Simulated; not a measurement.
# KNdS2, PBE +U: a self-consistent calculation at fixed positions

Program: an electronic-structure code (development build), plane waves with its own PAW datasets. The cell is strained, with displaced atoms. It was generated, and needn't be a real material.

## Input

Lengths are in Å, energies in eV and positions fractional. Keys for the starting density, mixing and convergence are left out.

```yaml
crystal:
  lattice:
    - [4.129393, -0.036736, 0.088267]
    - [-2.096511, 3.713956, -0.072119]
    - [-1.92051, 1.193561, 7.429012]
  atoms:
    - { symbol: K, position: [0.001511, 0.037394, 0.99736] }
    - { symbol: Nd, position: [0.471842, 0.483634, 0.497222] }
    - { symbol: S, position: [0.199311, 0.739439, 0.728195] }
    - { symbol: S, position: [0.777668, 0.250549, 0.304547] }
kpoints:
  mp_grid: { grid: [5, 5, 3], shift: [0.0, 0.0, 0.0] }
magnetization:
  spin_polarized: true
scf:
  occupations: { method: gaussian, width: 0.2989 }
hamiltonian:
  pseudopotentials: { kind: paw }
  xc: pbe
  hubbard:
    projectors: all-electron-ortho-atomic
    sites: [{ species: Nd, l: f, u: 7.72, j: 0.76 }]
basis:
  ecutwfc: 420
```

## Result

- Free energy: -10680.5008 eV per cell, -2670.1252 eV per atom (its zero depends on the PAW datasets)
- Energy extrapolated to zero smearing: -10680.5008 eV per cell
- Valence electrons: 35
- k-points at the start of the run: 38
- Spin: collinear
- Total spin moment of the cell: about 3.0 μB

Electrons near each atom are the smooth valence density's integral over a sphere (radii in Å: K 1.40, Nd 1.40, S 1.32). The spheres may overlap, only waves up to 11 Å⁻¹ are summed, and the values aren't ionic charges. The spin moments are the program's own, from other spheres that don't overlap.

| Atom | Electrons | Spin moment, μB |
|---|---|---|
| K 1 | 7.85 | 0.00 |
| Nd 2 | 11.36 | 2.96 |
| S 3 | 5.32 | -0.03 |
| S 4 | 5.39 | -0.02 |

Eigenvalues of the Hubbard occupation matrices (spin up; spin down):

- Nd 2 4f: 0.00 0.01 0.01 0.01 1.00 1.00 1.00; 0.00 0.00 0.00 0.00 0.01 0.01 0.01

Long-wave Fourier components of the smooth valence density, as its integral over the cell times exp(-iG·r), in electrons:

| h k l | d, Å | Re | Im |
|---|---|---|---|
| 0 0 1 | 7.477 | -6.59 | 0.24 |
| 0 0 2 | 3.738 | 7.73 | 1.83 |
| 0 1 0 | 3.654 | -2.45 | -2.21 |
| 1 -1 -1 | 3.558 | -1.87 | 0.79 |
| 1 0 0 | 3.548 | -0.12 | -1.30 |
| 1 -1 0 | 3.498 | 6.56 | 1.57 |
| 0 1 1 | 3.494 | 6.66 | 0.16 |
| 1 0 -1 | 3.379 | 6.51 | -0.09 |
| 0 1 -1 | 3.106 | 17.4 | 0.04 |
| 1 0 1 | 3.056 | 16.5 | 1.14 |
| 1 -1 -2 | 2.987 | 16.4 | 2.49 |
| 1 -1 1 | 2.884 | 0.79 | 0.47 |
| 0 1 2 | 2.832 | 1.09 | -2.22 |
| 1 0 -2 | 2.758 | -0.05 | -0.73 |

This state isn't known to be the ground state. An open f shell has many self-consistent states, and a run often ends in a higher one.
